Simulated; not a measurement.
# Cd2Hg2O4S, PBE: a self-consistent calculation at fixed positions

Program: an electronic-structure code (development build), plane waves with its own PAW datasets. The cell is a crystal's, with a point defect. It was generated, and needn't be a real material.

## Input

Lengths are in Å, energies in eV and positions fractional. Keys for the starting density, mixing and convergence are left out.

```yaml
crystal:
  lattice:
    - [3.223051, 5.417007, 0.030833]
    - [3.187033, -1.785034, -0.004926]
    - [-3.073782, -1.84574, -6.258345]
  atoms:
    - { symbol: Cd, position: [0.015604, 0.003504, 0.997435] }
    - { symbol: Cd, position: [0.483298, 0.502896, 0.977923] }
    - { symbol: Hg, position: [0.527797, 0.996193, 0.527389] }
    - { symbol: Hg, position: [0.985742, 0.54663, 0.510719] }
    - { symbol: O, position: [0.2584, 0.580797, 0.195343] }
    - { symbol: O, position: [0.766836, 0.101524, 0.198832] }
    - { symbol: O, position: [0.244847, 0.879955, 0.803991] }
    - { symbol: O, position: [0.706813, 0.333317, 0.775886] }
    - { symbol: S, position: [0.080692, 0.83095, 0.331691] }
kpoints:
  mp_grid: { grid: [3, 5, 3], shift: [0.5, 0.5, 0.5] }
magnetization:
  spin_polarized: false
scf:
  occupations: { method: fermi_dirac }
  lower_state_search: "off"
hamiltonian:
  pseudopotentials: { kind: paw }
  xc: pbe
basis:
  ecutwfc: 420
```

## Result

- Free energy: -47297.2153 eV per cell, -5255.2461 eV per atom (its zero depends on the PAW datasets)
- Energy extrapolated to zero smearing: -47297.1742 eV per cell
- Valence electrons: 110
- k-points at the start of the run: 23
- Spin: not polarised

Electrons near each atom are the smooth valence density's integral over a sphere (radii in Å: Cd 1.40, Hg 1.40, O 0.95, S 1.32). The spheres may overlap, only waves up to 11 Å⁻¹ are summed, and the values aren't ionic charges.

| Atom | Electrons |
|---|---|
| Cd 1 | 18.61 |
| Cd 2 | 18.56 |
| Hg 3 | 18.97 |
| Hg 4 | 18.89 |
| O 5 | 5.57 |
| O 6 | 5.48 |
| O 7 | 5.56 |
| O 8 | 5.70 |
| S 9 | 5.87 |

Long-wave Fourier components of the smooth valence density, as its integral over the cell times exp(-iG·r), in electrons:

| h k l | d, Å | Re | Im |
|---|---|---|---|
| 0 0 1 | 6.245 | 4.81 | 2.95 |
| 1 0 0 | 5.629 | 3.26 | -1.50 |
| 1 0 -1 | 5.623 | -0.10 | 1.03 |
| 0 1 0 | 3.525 | 3.00 | 5.67 |
| 0 1 -1 | 3.484 | -2.91 | -5.00 |
| 1 0 1 | 3.476 | -3.20 | -13.7 |
| 1 0 -2 | 3.472 | -3.28 | -0.58 |
| 1 1 -1 | 3.195 | 43.9 | -3.98 |
| 2 0 -1 | 3.151 | -5.58 | -0.60 |
| 1 -1 0 | 3.124 | -7.56 | -3.16 |
| 0 0 2 | 3.123 | 35.4 | -0.78 |
| 1 1 0 | 2.868 | 16.7 | 7.55 |
| 1 1 -2 | 2.822 | -14.5 | -10.0 |
| 1 -1 -1 | 2.814 | 34.2 | 7.35 |

This state isn't known to be the ground state.
